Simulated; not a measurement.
# Si4Mn4Tb2, PBE: a self-consistent calculation at fixed positions

Program: an electronic-structure code (development build), plane waves with its own PAW datasets. The cell matches entry 1538710 of the Crystallography Open Database, at 1.016 times its volume per atom.

## Input

Lengths are in Å, energies in eV and positions fractional. Keys for the starting density, mixing and convergence are left out.

```yaml
crystal:
  lattice:
    - [0.0, 0.0, 10.52331224]
    - [3.95076587, 0.0, 0.0]
    - [0.0, 3.95076587, 0.0]
  atoms:
    - { symbol: Si, position: [0.375, 0.0, 0.0] }
    - { symbol: Si, position: [0.875, 0.5, 0.5] }
    - { symbol: Si, position: [0.125, 0.5, 0.5] }
    - { symbol: Si, position: [0.625, 0.0, 0.0] }
    - { symbol: Mn, position: [0.25, 0.0, 0.5] }
    - { symbol: Mn, position: [0.75, 0.5, 0.0] }
    - { symbol: Mn, position: [0.25, 0.5, 0.0] }
    - { symbol: Mn, position: [0.75, 0.0, 0.5] }
    - { symbol: Tb, position: [0.0, 0.0, 0.0] }
    - { symbol: Tb, position: [0.5, 0.5, 0.5] }
kpoints:
  mp_grid: { grid: [2, 5, 5], shift: [0.5, 0.5, 0.5] }
magnetization:
  spin_polarized: true
scf:
  occupations: { method: fermi_dirac, width: 0.0749 }
hamiltonian:
  pseudopotentials: { kind: paw }
  xc: pbe
basis:
  ecutwfc: 420
```

## Result

- Free energy: -38032.0675 eV per cell, -3803.2067 eV per atom (its zero depends on the PAW datasets)
- Energy extrapolated to zero smearing: -38031.9308 eV per cell
- Valence electrons: 114
- k-points at the start of the run: 25 (the crystal's symmetry wasn't imposed)
- Spin: collinear
- Total spin moment of the cell: about 11.9 μB

Electrons near each atom are the smooth valence density's integral over a sphere (radii in Å: Si 1.40, Mn 1.40, Tb 1.40). The spheres may overlap, only waves up to 11 Å⁻¹ are summed, and the values aren't ionic charges. The spin moments are the program's own, from other spheres that don't overlap.

| Atom | Electrons | Spin moment, μB |
|---|---|---|
| Si 1 | 3.72 | -0.07 |
| Si 2 | 3.72 | 0.05 |
| Si 3 | 3.72 | -0.07 |
| Si 4 | 3.72 | 0.05 |
| Mn 5 | 14.77 | 1.90 |
| Mn 6 | 14.77 | -1.91 |
| Mn 7 | 14.77 | 1.90 |
| Mn 8 | 14.77 | -1.90 |
| Tb 9 | 16.72 | 5.92 |
| Tb 10 | 16.72 | 5.92 |

Long-wave Fourier components of the smooth valence density, as its integral over the cell times exp(-iG·r), in electrons:

| h k l | d, Å | Re | Im |
|---|---|---|---|
| 2 0 0 | 5.262 | -21.4 | 0.00 |
| 1 0 1 | 3.699 | 21.6 | 0.00 |
| 1 0 -1 | 3.699 | 21.6 | 0.00 |
| 1 1 0 | 3.699 | 21.6 | 0.00 |
| 1 -1 0 | 3.699 | 21.6 | 0.00 |
| 0 1 1 | 2.794 | -14.6 | 0.00 |
| 0 1 -1 | 2.794 | -14.6 | 0.00 |
| 4 0 0 | 2.631 | 55.5 | 0.00 |
| 3 0 1 | 2.623 | 22.5 | 0.00 |
| 3 0 -1 | 2.623 | 22.5 | 0.00 |
| 3 1 0 | 2.623 | 22.5 | 0.00 |
| 3 -1 0 | 2.623 | 22.5 | 0.00 |
| 2 1 1 | 2.467 | 55.4 | 0.00 |
| 2 1 -1 | 2.467 | 55.4 | 0.00 |

This state isn't known to be the ground state. An open f shell has many self-consistent states, and a run often ends in a higher one.
